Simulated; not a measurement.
# Fe2Si2O6Mo2Ta2N2, PBE: a self-consistent calculation at fixed positions

Program: an electronic-structure code (development build), plane waves with its own PAW datasets. The cell is a stack of two films. It was generated, and needn't be a real material.

## Input

Lengths are in Å, energies in eV and positions fractional. Keys for the starting density, mixing and convergence are left out.

```yaml
crystal:
  lattice:
    - [7.00315, 0.029209, -0.03822]
    - [0.012031, 2.79327, -0.063649]
    - [-0.045344, -0.183323, 8.259051]
  atoms:
    - { symbol: Fe, position: [0.280254, 0.082716, 0.035462], spin: 4.0 }
    - { symbol: Fe, position: [0.0411, 0.093287, 0.271004], spin: 4.0 }
    - { symbol: Si, position: [0.536296, 0.113324, 0.263178] }
    - { symbol: Si, position: [0.776824, 0.536439, 0.031687] }
    - { symbol: O, position: [0.674376, 0.043581, 0.126723] }
    - { symbol: O, position: [0.410876, 0.051457, 0.421021] }
    - { symbol: O, position: [0.068544, 0.568142, 0.430839] }
    - { symbol: O, position: [0.030568, 0.556613, 0.117448] }
    - { symbol: O, position: [0.74217, 0.522755, 0.304943] }
    - { symbol: O, position: [0.365141, 0.527421, 0.188532] }
    - { symbol: Mo, position: [0.716694, 0.222284, 0.591281], spin: 2.0 }
    - { symbol: Mo, position: [0.917762, 0.713441, 0.823331], spin: 2.0 }
    - { symbol: Ta, position: [0.148734, 0.229543, 0.603172] }
    - { symbol: Ta, position: [0.466993, 0.710958, 0.829643] }
    - { symbol: "N", position: [0.434199, 0.21418, 0.59329] }
    - { symbol: "N", position: [0.178389, 0.76624, 0.840774] }
kpoints:
  mp_grid: { grid: [3, 6, 2], shift: [0.5, 0.0, 0.0] }
magnetization:
  spin_polarized: true
scf:
  occupations: { method: gaussian, width: 0.024 }
hamiltonian:
  pseudopotentials: { kind: paw }
  xc: pbe
total_charge: -2
basis:
  ecutwfc: 420
```

## Result

- Free energy: -44136.4978 eV per cell, -2758.5311 eV per atom (its zero depends on the PAW datasets)
- Energy extrapolated to zero smearing: -44136.4968 eV per cell
- Valence electrons: 142
- k-points at the start of the run: 20
- Spin: collinear
- Total spin moment of the cell: about 3.9 μB

Electrons near each atom are the smooth valence density's integral over a sphere (radii in Å: Fe 1.40, Si 1.40, O 0.95, Mo 1.40, Ta 1.40, N 1.02). The spheres may overlap, only waves up to 11 Å⁻¹ are summed, and the values aren't ionic charges. The spin moments are the program's own, from other spheres that don't overlap.

| Atom | Electrons | Spin moment, μB |
|---|---|---|
| Fe 1 | 16.70 | 1.92 |
| Fe 2 | 16.73 | 1.71 |
| Si 3 | 7.26 | 0.00 |
| Si 4 | 5.55 | 0.00 |
| O 5 | 6.23 | -0.01 |
| O 6 | 6.00 | 0.01 |
| O 7 | 5.94 | 0.01 |
| O 8 | 5.83 | 0.03 |
| O 9 | 5.77 | 0.02 |
| O 10 | 5.89 | 0.06 |
| Mo 11 | 13.05 | -0.03 |
| Mo 12 | 13.76 | -0.01 |
| Ta 13 | 12.15 | -0.02 |
| Ta 14 | 11.74 | -0.07 |
| N 15 | 5.26 | 0.00 |
| N 16 | 5.24 | 0.01 |

Long-wave Fourier components of the smooth valence density, as its integral over the cell times exp(-iG·r), in electrons:

| h k l | d, Å | Re | Im |
|---|---|---|---|
| 0 0 1 | 8.252 | 3.96 | -3.68 |
| 1 0 0 | 7.003 | 10.1 | -13.7 |
| 1 0 -1 | 5.368 | 1.76 | -1.99 |
| 1 0 1 | 5.311 | -6.10 | -15.6 |
| 0 0 2 | 4.126 | -6.69 | -6.99 |
| 1 0 -2 | 3.572 | -9.65 | -15.0 |
| 1 0 2 | 3.538 | -11.8 | -5.11 |
| 2 0 0 | 3.501 | 1.94 | -2.60 |
| 2 0 -1 | 3.236 | 1.71 | 15.8 |
| 2 0 1 | 3.211 | -12.2 | 8.99 |
| 0 1 0 | 2.791 | 10.2 | -9.83 |
| 0 0 3 | 2.751 | -5.20 | 7.64 |
| 2 0 -2 | 2.684 | -9.17 | -16.6 |
| 0 1 -1 | 2.681 | 14.5 | 20.6 |

This state isn't known to be the ground state.
